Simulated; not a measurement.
# CrTl3, a composed functional: a self-consistent calculation at fixed positions

Program: an electronic-structure code (development build), plane waves with its own PAW datasets. The cell is a known structure type with other elements put in, then strained and with its atoms displaced. It was generated, and needn't be a real material.

## Input

Lengths are in Å, energies in eV and positions fractional. Keys for the starting density, mixing and convergence are left out.

```yaml
crystal:
  lattice:
    - [4.630969, -0.014864, -0.019172]
    - [-0.014864, 4.647168, 0.03721]
    - [-0.019172, 0.03721, 4.550048]
  atoms:
    - { symbol: Cr, position: [0.982697, 0.99348, 0.042222] }
    - { symbol: Tl, position: [0.022837, 0.511236, 0.51257] }
    - { symbol: Tl, position: [0.50105, 0.020869, 0.571163] }
    - { symbol: Tl, position: [0.484814, 0.445567, 0.954516] }
kpoints:
  mp_grid: { grid: [2, 2, 2], shift: [0, 0, 0] }
magnetization:
  spin_polarized: false
scf:
  occupations: { method: fermi_dirac }
hamiltonian:
  pseudopotentials: { kind: paw }
  xc:
    exchange: pbe
    correlation: pbe
    exx: { coeff: 0.139, omega: 0.145 }
basis:
  ecutwfc: 420
```

## Result

The hybrid ran on the mesh above. Its free energy and density were then corrected to a 4×4×4 mesh, by adding the change that a PBE run showed between the two meshes.

- Free energy: -37710.0257 eV per cell, -9427.5064 eV per atom (its zero depends on the PAW datasets)
- Valence electrons: 53
- k-points at the start of the run: 8
- Spin: not polarised

Electrons near each atom are the smooth valence density's integral over a sphere (radii in Å: Cr 1.40, Tl 1.40). The spheres may overlap, only waves up to 11 Å⁻¹ are summed, and the values aren't ionic charges.

| Atom | Electrons |
|---|---|
| Cr 1 | 12.78 |
| Tl 2 | 11.31 |
| Tl 3 | 11.37 |
| Tl 4 | 11.38 |

Long-wave Fourier components of the smooth valence density, as its integral over the cell times exp(-iG·r), in electrons:

| h k l | d, Å | Re | Im |
|---|---|---|---|
| 0 1 0 | 4.647 | 2.35 | -3.37 |
| 1 0 0 | 4.631 | 1.73 | -0.98 |
| 0 0 1 | 4.550 | 2.05 | 4.59 |
| 1 -1 0 | 3.290 | 2.11 | -1.55 |
| 0 1 1 | 3.277 | 4.65 | -3.64 |
| 1 1 0 | 3.270 | 1.71 | 7.29 |
| 1 0 -1 | 3.259 | 1.03 | 8.70 |
| 1 0 1 | 3.232 | 2.14 | -5.91 |
| 0 1 -1 | 3.225 | 2.23 | 0.26 |
| 1 -1 -1 | 2.688 | 24.6 | 3.08 |
| 1 1 1 | 2.662 | 23.7 | -2.07 |
| 1 1 -1 | 2.648 | 25.3 | 5.34 |
| 1 -1 1 | 2.644 | 25.8 | -4.20 |
| 0 2 0 | 2.323 | 21.1 | 1.74 |

This state isn't known to be the ground state.
